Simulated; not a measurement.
# Zn4Pd2O8, a composed functional: a self-consistent calculation at fixed positions

Program: an electronic-structure code (development build), plane waves with its own PAW datasets. The cell is a slab in vacuum. It was generated, and needn't be a real material.

## Input

Lengths are in Å, energies in eV and positions fractional. Keys for the starting density, mixing and convergence are left out.

```yaml
crystal:
  lattice:
    - [6.143939, 0.0, 0.0]
    - [3.104601, 5.367658, 0.0]
    - [0.0, 0.0, 20.91954892]
  atoms:
    - { symbol: Zn, position: [0.523422, 0.527827, 0.40631851] }
    - { symbol: Zn, position: [0.539139, 0.046325, 0.41156408] }
    - { symbol: Zn, position: [0.014544, 0.57787, 0.41168103] }
    - { symbol: Zn, position: [0.707941, 0.691864, 0.52039706] }
    - { symbol: Pd, position: [0.042739, 0.022327, 0.48943215] }
    - { symbol: Pd, position: [0.356366, 0.373989, 0.55602608] }
    - { symbol: O, position: [0.538515, 0.561427, 0.58598484] }
    - { symbol: O, position: [0.846159, 0.388962, 0.46455637] }
    - { symbol: O, position: [0.039924, 0.536893, 0.58343672] }
    - { symbol: O, position: [0.052634, 0.060366, 0.59368149] }
    - { symbol: O, position: [0.543542, 0.050379, 0.58652317] }
    - { symbol: O, position: [0.865028, 0.874787, 0.46658774] }
    - { symbol: O, position: [0.38927, 0.37289, 0.46687474] }
    - { symbol: O, position: [0.375899, 0.876166, 0.46781121] }
kpoints:
  mp_grid: { grid: [4, 4, 1], shift: [0.5, 0.5, 0.0] }
magnetization:
  spin_polarized: false
scf:
  occupations: { method: methfessel_paxton, width: 0.0125 }
  lower_state_search: "off"
hamiltonian:
  pseudopotentials: { kind: paw }
  xc: { exchange: r2scan, correlation: pbe }
efield:
  axis: 3
  dipole_correction: true
basis:
  ecutwfc: 500
```

## Result

- Free energy: -31795.5297 eV per cell, -2271.1093 eV per atom (its zero depends on the PAW datasets)
- Energy extrapolated to zero smearing: -31795.5297 eV per cell
- Valence electrons: 132
- k-points at the start of the run: 8
- Spin: not polarised

Electrons near each atom are the smooth valence density's integral over a sphere (radii in Å: Zn 1.40, Pd 1.40, O 0.95). The spheres may overlap, only waves up to 11 Å⁻¹ are summed, and the values aren't ionic charges.

| Atom | Electrons |
|---|---|
| Zn 1 | 11.15 |
| Zn 2 | 11.13 |
| Zn 3 | 11.13 |
| Zn 4 | 11.37 |
| Pd 5 | 17.79 |
| Pd 6 | 17.93 |
| O 7 | 5.40 |
| O 8 | 5.65 |
| O 9 | 5.56 |
| O 10 | 5.22 |
| O 11 | 5.47 |
| O 12 | 5.79 |
| O 13 | 5.71 |
| O 14 | 5.71 |

Long-wave Fourier components of the smooth valence density, as its integral over the cell times exp(-iG·r), in electrons:

| h k l | d, Å | Re | Im |
|---|---|---|---|
| 0 0 1 | 20.919 | -120 | -5.00 |
| 0 0 2 | 10.460 | 87.9 | 8.08 |
| 0 0 3 | 6.973 | -46.5 | -8.47 |
| 0 1 0 | 5.368 | -9.16 | 0.31 |
| 1 1 0 | 5.346 | -4.21 | 9.36 |
| 1 0 0 | 5.318 | -8.95 | -1.90 |
| 0 0 4 | 5.230 | 8.03 | 6.76 |
| 0 1 1 | 5.199 | 11.6 | 0.09 |
| 0 1 -1 | 5.199 | 2.43 | -1.02 |
| 1 1 1 | 5.180 | 3.15 | -6.68 |
| 1 1 -1 | 5.180 | 3.11 | -8.49 |
| 1 0 1 | 5.154 | 11.4 | 2.99 |
| 1 0 -1 | 5.154 | 1.97 | 0.33 |
| 0 1 2 | 4.776 | -8.95 | 1.40 |

This state isn't known to be the ground state.
